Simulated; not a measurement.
# C4Se8Sn2F6PdCs2, r2SCAN: a self-consistent calculation at fixed positions

Program: an electronic-structure code (development build), plane waves with its own PAW datasets. The cell is a stack of two films. It was generated, and needn't be a real material.

## Input

Lengths are in Å, energies in eV and positions fractional. Keys for the starting density, mixing and convergence are left out.

```yaml
crystal:
  lattice:
    - [5.733059, -0.019335, -0.061347]
    - [2.84756, 5.654839, -0.055418]
    - [-0.160672, -0.066057, 15.016908]
  atoms:
    - { symbol: C, position: [0.208352, 0.652978, 0.028716] }
    - { symbol: C, position: [0.413346, 0.236398, 0.318237] }
    - { symbol: C, position: [0.524616, 0.036275, 0.10685] }
    - { symbol: C, position: [0.709776, 0.647665, 0.401928] }
    - { symbol: Se, position: [0.544714, 0.511523, 0.272044] }
    - { symbol: Se, position: [0.753254, 0.120956, 0.56292] }
    - { symbol: Se, position: [0.66214, 0.348146, 0.063732] }
    - { symbol: Se, position: [0.865393, 0.948233, 0.371729] }
    - { symbol: Se, position: [0.903382, 0.695682, 0.15747] }
    - { symbol: Se, position: [0.137782, 0.303991, 0.447575] }
    - { symbol: Se, position: [0.155661, 0.166356, 0.224493] }
    - { symbol: Se, position: [0.338951, 0.774174, 0.506266] }
    - { symbol: Sn, position: [0.126377, 0.823481, 0.255945] }
    - { symbol: Sn, position: [0.323117, 0.449014, 0.536055] }
    - { symbol: F, position: [0.185558, 0.751236, 0.865246] }
    - { symbol: F, position: [0.060937, 0.016942, 0.708109] }
    - { symbol: F, position: [0.649893, 0.03921, 0.712143] }
    - { symbol: F, position: [0.804833, 0.740038, 0.861983] }
    - { symbol: F, position: [0.813711, 0.157762, 0.857083] }
    - { symbol: F, position: [0.064508, 0.591833, 0.700774] }
    - { symbol: Pd, position: [0.924573, 0.895387, 0.780986], spin: 1.0 }
    - { symbol: Cs, position: [0.236364, 0.213286, 0.867592] }
    - { symbol: Cs, position: [0.588511, 0.537837, 0.697998] }
kpoints:
  mp_grid: { grid: [4, 3, 2], shift: [0.5, 0.0, 0.0] }
magnetization:
  spin_polarized: true
scf:
  occupations: { method: fermi_dirac }
hamiltonian:
  pseudopotentials: { kind: paw }
  xc: r2scan
basis:
  ecutwfc: 500
```

## Result

- Free energy: -80097.9769 eV per cell, -3482.5207 eV per atom (its zero depends on the PAW datasets)
- Energy extrapolated to zero smearing: -80097.8738 eV per cell
- Valence electrons: 250
- k-points at the start of the run: 12
- Spin: collinear

Electrons near each atom are the smooth valence density's integral over a sphere (radii in Å: C 1.06, Se 1.40, Sn 1.40, F 0.96, Pd 1.40, Cs 1.40). The spheres may overlap, only waves up to 11 Å⁻¹ are summed, and the values aren't ionic charges. The spin moments are the program's own, from other spheres that don't overlap.

| Atom | Electrons | Spin moment, μB |
|---|---|---|
| C 1 | 2.94 | -0.81 |
| C 2 | 3.20 | 0.00 |
| C 3 | 2.99 | -0.43 |
| C 4 | 3.04 | -0.02 |
| Se 5 | 15.03 | 0.03 |
| Se 6 | 14.96 | 0.22 |
| Se 7 | 14.64 | 0.26 |
| Se 8 | 15.14 | 0.05 |
| Se 9 | 15.05 | 0.07 |
| Se 10 | 15.25 | 0.01 |
| Se 11 | 15.11 | 0.05 |
| Se 12 | 15.29 | 0.02 |
| Sn 13 | 12.99 | 0.00 |
| Sn 14 | 12.99 | -0.01 |
| F 15 | 6.76 | 0.00 |
| F 16 | 6.85 | 0.01 |
| F 17 | 6.84 | 0.03 |
| F 18 | 6.73 | 0.00 |
| F 19 | 6.74 | -0.01 |
| F 20 | 6.68 | 0.00 |
| Pd 21 | 19.05 | -0.01 |
| Cs 22 | 6.71 | 0.00 |
| Cs 23 | 6.77 | 0.01 |

Long-wave Fourier components of the smooth valence density, as its integral over the cell times exp(-iG·r), in electrons:

| h k l | d, Å | Re | Im |
|---|---|---|---|
| 0 0 1 | 15.014 | -29.8 | -11.8 |
| 0 0 2 | 7.507 | -28.0 | 2.79 |
| 0 1 0 | 5.664 | 13.2 | 7.84 |
| 0 1 -1 | 5.315 | 0.59 | -13.0 |
| 0 1 1 | 5.284 | -10.7 | 23.9 |
| 1 0 0 | 5.129 | 30.7 | 5.27 |
| 1 1 0 | 5.101 | 40.1 | 38.1 |
| 0 0 3 | 5.005 | -38.2 | -0.93 |
| 1 0 -1 | 4.876 | 19.3 | 12.9 |
| 1 1 -1 | 4.864 | 16.7 | -10.4 |
| 1 0 1 | 4.831 | -6.93 | 27.1 |
| 1 1 1 | 4.796 | -29.7 | 1.77 |
| 0 1 -2 | 4.541 | -13.5 | -40.0 |
| 0 1 2 | 4.502 | -29.5 | -7.02 |

This state isn't known to be the ground state.
